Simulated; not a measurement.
# ZnF6Sn, a composed functional: a self-consistent calculation at fixed positions

Program: an electronic-structure code (development build), plane waves with its own PAW datasets. The cell is strained, with displaced atoms. It was generated, and needn't be a real material.

## Input

Lengths are in Å, energies in eV and positions fractional. Keys for the starting density, mixing and convergence are left out.

```yaml
crystal:
  lattice:
    - [5.211573, -0.07829, 0.016536]
    - [-2.673588, 4.624939, 0.026015]
    - [-2.613803, 1.602657, 4.541897]
  atoms:
    - { symbol: Zn, position: [0.499771, 0.499351, 0.494284] }
    - { symbol: F, position: [0.427782, 0.986603, 0.253881] }
    - { symbol: F, position: [0.025227, 0.192722, 0.250948] }
    - { symbol: F, position: [0.800343, 0.581175, 0.247846] }
    - { symbol: F, position: [0.580119, 0.012145, 0.757726] }
    - { symbol: F, position: [0.981783, 0.80742, 0.756206] }
    - { symbol: F, position: [0.183038, 0.409408, 0.741346] }
    - { symbol: Sn, position: [0.004745, 0.000679, 0.001383] }
kpoints:
  mp_grid: { grid: [4, 4, 4], shift: [0.0, 0.0, 0.5] }
magnetization:
  spin_polarized: false
scf:
  occupations: { method: fermi_dirac }
  lower_state_search: "off"
hamiltonian:
  pseudopotentials: { kind: paw }
  xc:
    exchange: { pbe: { weight: 1.0, kappa: 0.839, mu: 0.1799 } }
    correlation: pbe
basis:
  ecutwfc: 420
```

## Result

- Free energy: -14121.6894 eV per cell, -1765.2112 eV per atom (its zero depends on the PAW datasets)
- Energy extrapolated to zero smearing: -14121.6894 eV per cell
- Valence electrons: 68
- k-points at the start of the run: 32
- Spin: not polarised

Electrons near each atom are the smooth valence density's integral over a sphere (radii in Å: Zn 1.40, F 0.96, Sn 1.40). The spheres may overlap, only waves up to 11 Å⁻¹ are summed, and the values aren't ionic charges.

| Atom | Electrons |
|---|---|
| Zn 1 | 10.49 |
| F 2 | 6.69 |
| F 3 | 6.68 |
| F 4 | 6.70 |
| F 5 | 6.69 |
| F 6 | 6.69 |
| F 7 | 6.71 |
| Sn 8 | 12.92 |

Long-wave Fourier components of the smooth valence density, as the integral over the cell of the density times exp(-iG·r), in electrons:

| h k l | d, Å | Re | Im |
|---|---|---|---|
| 0 0 1 | 4.538 | 0.73 | -0.45 |
| 1 -1 -1 | 4.351 | 6.67 | 0.09 |
| 0 1 0 | 4.324 | 6.74 | -0.35 |
| 1 0 0 | 4.266 | 6.29 | -0.07 |
| 0 1 1 | 3.829 | 14.8 | 0.89 |
| 1 -1 0 | 3.802 | 15.2 | -0.01 |
| 1 0 -1 | 3.715 | 14.2 | -0.65 |
| 1 -1 -2 | 2.736 | 17.5 | -0.26 |
| 1 0 1 | 2.726 | 18.7 | 1.20 |
| 0 1 -1 | 2.713 | 19.1 | -0.01 |
| 1 -2 -1 | 2.671 | 2.76 | -0.12 |
| 2 -1 -1 | 2.605 | 0.96 | -0.26 |
| 1 1 0 | 2.602 | 0.66 | -0.72 |
| 0 1 2 | 2.357 | -5.92 | 0.85 |

This state isn't known to be the ground state.
